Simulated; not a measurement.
# Y2In4Te8, a composed functional: a self-consistent calculation at fixed positions

Program: an electronic-structure code (development build), plane waves with its own PAW datasets. The cell is a known structure type with other elements put in, then strained and with its atoms displaced. It was generated, and needn't be a real material.

## Input

Lengths are in Å, energies in eV and positions fractional. Keys for the starting density, mixing and convergence are left out.

```yaml
crystal:
  lattice:
    - [0.060709, 5.782329, 5.857341]
    - [5.870825, -0.00813, 5.92618]
    - [5.90307, 5.883412, -0.040374]
  atoms:
    - { symbol: "Y", position: [0.971765, 0.013183, 0.022694] }
    - { symbol: "Y", position: [0.24386, 0.211417, 0.276031] }
    - { symbol: In, position: [0.572301, 0.660815, 0.595588] }
    - { symbol: In, position: [0.134098, 0.6423, 0.600988] }
    - { symbol: In, position: [0.662092, 0.578001, 0.119869] }
    - { symbol: In, position: [0.625355, 0.117391, 0.645233] }
    - { symbol: Te, position: [0.42603, 0.39884, 0.389758] }
    - { symbol: Te, position: [0.416434, 0.834358, 0.854204] }
    - { symbol: Te, position: [0.398178, 0.365603, 0.813917] }
    - { symbol: Te, position: [0.890997, 0.37913, 0.864772] }
    - { symbol: Te, position: [0.839378, 0.369601, 0.390683] }
    - { symbol: Te, position: [0.845634, 0.871269, 0.862421] }
    - { symbol: Te, position: [0.394072, 0.789781, 0.404418] }
    - { symbol: Te, position: [0.761374, 0.899183, 0.434263] }
kpoints:
  mp_grid: { grid: [3, 3, 3], shift: [0.0, 0.5, 0.5] }
magnetization:
  spin_polarized: false
scf:
  occupations: { method: methfessel_paxton, width: 0.2343 }
  lower_state_search: "off"
hamiltonian:
  pseudopotentials: { kind: paw }
  xc: { exchange: { slater: 0.59, b88: 0.41 }, correlation: vwn5 }
basis:
  ecutwfc: 420
```

## Result

- Free energy: -85191.1864 eV per cell, -6085.0847 eV per atom (its zero depends on the PAW datasets)
- Energy extrapolated to zero smearing: -85191.1821 eV per cell
- Valence electrons: 202
- k-points at the start of the run: 14
- Spin: not polarised

Electrons near each atom are the smooth valence density's integral over a sphere (radii in Å: Y 1.40, In 1.40, Te 1.40). The spheres may overlap, only waves up to 11 Å⁻¹ are summed, and the values aren't ionic charges.

| Atom | Electrons |
|---|---|
| Y 1 | 9.10 |
| Y 2 | 8.88 |
| In 3 | 12.11 |
| In 4 | 11.75 |
| In 5 | 11.78 |
| In 6 | 11.96 |
| Te 7 | 14.45 |
| Te 8 | 14.33 |
| Te 9 | 14.41 |
| Te 10 | 14.41 |
| Te 11 | 14.44 |
| Te 12 | 14.36 |
| Te 13 | 14.79 |
| Te 14 | 14.42 |

Long-wave Fourier components of the smooth valence density, as its integral over the cell times exp(-iG·r), in electrons:

| h k l | d, Å | Re | Im |
|---|---|---|---|
| 0 0 1 | 6.843 | -23.5 | 18.3 |
| 0 1 0 | 6.792 | -12.5 | 12.1 |
| 1 1 1 | 6.781 | -23.6 | -17.4 |
| 1 0 0 | 6.687 | -27.1 | 22.9 |
| 1 1 0 | 5.911 | 8.02 | -3.91 |
| 0 1 1 | 5.856 | -0.90 | -0.75 |
| 1 0 1 | 5.836 | 19.5 | 1.81 |
| 0 1 -1 | 4.192 | 16.7 | -11.1 |
| 1 2 1 | 4.171 | 17.9 | 12.0 |
| 1 1 2 | 4.167 | 20.6 | -5.90 |
| 1 0 -1 | 4.150 | 22.8 | 4.28 |
| 2 1 1 | 4.115 | 17.2 | 6.51 |
| 1 -1 0 | 4.101 | 10.3 | 18.8 |
| 1 1 -1 | 3.576 | 18.0 | -11.5 |

This state isn't known to be the ground state.
